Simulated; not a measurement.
# CdHo2Cu5, a composed functional: a self-consistent calculation at fixed positions

Program: an electronic-structure code (development build), plane waves with its own PAW datasets. The system is an isolated atom, molecule or cluster in a periodic box.

## Input

Lengths are in Å, energies in eV and positions fractional. Keys for the starting density, mixing and convergence are left out.

```yaml
crystal:
  lattice:
    - [13.493095, 0.0, 0.0]
    - [0.0, 13.493095, 0.0]
    - [0.0, 0.0, 13.493095]
  atoms:
    - { symbol: Cd, position: [0.5, 0.5, 0.5] }
    - { symbol: Ho, position: [0.627994979, 0.627994979, 0.372005021] }
    - { symbol: Cu, position: [0.564391714, 0.435608286, 0.308401757] }
    - { symbol: Cu, position: [0.435608286, 0.564391714, 0.308401757] }
    - { symbol: Ho, position: [0.627994979, 0.372005021, 0.627994979] }
    - { symbol: Cu, position: [0.435608286, 0.435608286, 0.691598243] }
    - { symbol: Cu, position: [0.691598243, 0.564391714, 0.564391714] }
    - { symbol: Cu, position: [0.435608286, 0.691598243, 0.435608286] }
kpoints:
  mp_grid: { grid: [1, 1, 1], shift: [0.0, 0.0, 0.0] }
magnetization:
  spin_polarized: false
scf:
  occupations: { method: fermi_dirac }
  lower_state_search: "off"
hamiltonian:
  pseudopotentials: { kind: paw }
  xc:
    exchange: { pbe: { weight: 1.0, kappa: 0.709, mu: 0.1509 } }
    correlation: pbe
basis:
  ecutwfc: 420
```

## Result

- Free energy: -63614.8940 eV per cell, -7951.8617 eV per atom (its zero depends on the PAW datasets)
- Energy extrapolated to zero smearing: -63614.0639 eV per cell
- Valence electrons: 157
- k-points at the start of the run: 1
- Spin: not polarised

Electrons near each atom are the smooth valence density's integral over a sphere (radii in Å: Cd 1.40, Ho 1.40, Cu 1.40). The spheres may overlap, only waves up to 11 Å⁻¹ are summed, and the values aren't ionic charges.

| Atom | Electrons |
|---|---|
| Cd 1 | 18.74 |
| Ho 2 | 18.94 |
| Cu 3 | 18.19 |
| Cu 4 | 18.27 |
| Ho 5 | 18.91 |
| Cu 6 | 18.13 |
| Cu 7 | 18.21 |
| Cu 8 | 18.19 |

Long-wave Fourier components of the smooth valence density, as its integral over the cell times exp(-iG·r), in electrons:

| h k l | d, Å | Re | Im |
|---|---|---|---|
| 0 0 1 | 13.493 | -102 | -17.5 |
| 0 1 0 | 13.493 | -124 | 17.5 |
| 1 0 0 | 13.493 | -124 | 31.7 |
| 0 1 1 | 9.541 | 109 | -8.22 |
| 0 1 -1 | 9.541 | 47.3 | -31.7 |
| 1 0 1 | 9.541 | 75.2 | -6.32 |
| 1 0 -1 | 9.541 | 80.9 | -46.2 |
| 1 1 0 | 9.541 | 100 | -38.2 |
| 1 -1 0 | 9.541 | 94.5 | -14.5 |
| 1 1 1 | 7.790 | -84.2 | 24.0 |
| 1 1 -1 | 7.790 | -36.0 | 50.9 |
| 1 -1 1 | 7.790 | -32.1 | -6.62 |
| 1 -1 -1 | 7.790 | -84.4 | 23.9 |
| 0 0 2 | 6.747 | 1.91 | 12.0 |

This state isn't known to be the ground state.
